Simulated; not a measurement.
# Cd3Au3Pr3, PBE: a self-consistent calculation at fixed positions

Program: an electronic-structure code (development build), plane waves with its own PAW datasets. The cell is a known structure type with other elements put in, then strained and with its atoms displaced. It was generated, and needn't be a real material.

## Input

Lengths are in Å, energies in eV and positions fractional. Keys for the starting density, mixing and convergence are left out.

```yaml
crystal:
  lattice:
    - [3.934201, 6.902674, -0.013021]
    - [-4.02477, 6.954964, -0.023427]
    - [0.005505, -0.011132, 4.134198]
  atoms:
    - { symbol: Cd, position: [0.739805, 0.243555, 0.525277] }
    - { symbol: Cd, position: [0.271466, 0.011585, 0.481876] }
    - { symbol: Cd, position: [0.017294, 0.763957, 0.41165] }
    - { symbol: Au, position: [0.996849, 0.997703, 0.052917] }
    - { symbol: Pr, position: [0.401444, 0.606812, 0.991226] }
    - { symbol: Pr, position: [0.550348, 0.032831, 0.975406] }
    - { symbol: Pr, position: [0.97186, 0.426255, 0.039219] }
    - { symbol: Au, position: [0.661651, 0.646592, 0.503085] }
    - { symbol: Au, position: [0.344043, 0.320725, 0.418299] }
kpoints:
  mp_grid: { grid: [3, 3, 4], shift: [0.5, 0.5, 0.5] }
magnetization:
  spin_polarized: false
scf:
  occupations: { method: fermi_dirac }
  lower_state_search: "off"
hamiltonian:
  pseudopotentials: { kind: paw }
  xc: pbe
basis:
  ecutwfc: 420
```

## Result

- Free energy: -85017.1109 eV per cell, -9446.3457 eV per atom (its zero depends on the PAW datasets)
- Energy extrapolated to zero smearing: -85016.3740 eV per cell
- Valence electrons: 156
- k-points at the start of the run: 18
- Spin: not polarised

Electrons near each atom are the smooth valence density's integral over a sphere (radii in Å: Cd 1.40, Au 1.40, Pr 1.40). The spheres may overlap, only waves up to 11 Å⁻¹ are summed, and the values aren't ionic charges.

| Atom | Electrons |
|---|---|
| Cd 1 | 18.78 |
| Cd 2 | 18.82 |
| Cd 3 | 18.95 |
| Au 4 | 17.99 |
| Pr 5 | 10.39 |
| Pr 6 | 10.44 |
| Pr 7 | 10.38 |
| Au 8 | 17.89 |
| Au 9 | 17.94 |

Long-wave Fourier components of the smooth valence density, as its integral over the cell times exp(-iG·r), in electrons:

| h k l | d, Å | Re | Im |
|---|---|---|---|
| 0 1 0 | 6.941 | 12.5 | -3.32 |
| 1 1 0 | 6.928 | 13.1 | -0.35 |
| 1 0 0 | 6.862 | 4.73 | -2.20 |
| 0 0 1 | 4.134 | -35.1 | -19.7 |
| 1 2 0 | 4.018 | 17.1 | -3.07 |
| 1 -1 0 | 3.979 | 12.7 | -24.8 |
| 2 1 0 | 3.972 | 23.3 | 23.0 |
| 0 1 -1 | 3.559 | 1.37 | 4.81 |
| 1 1 -1 | 3.558 | -5.41 | 1.63 |
| 0 1 1 | 3.544 | 7.78 | 1.40 |
| 1 1 1 | 3.542 | 15.3 | 3.36 |
| 1 0 -1 | 3.542 | 21.3 | 10.7 |
| 1 0 1 | 3.541 | 0.69 | -12.3 |
| 0 2 0 | 3.470 | -1.58 | -6.75 |

This state isn't known to be the ground state.
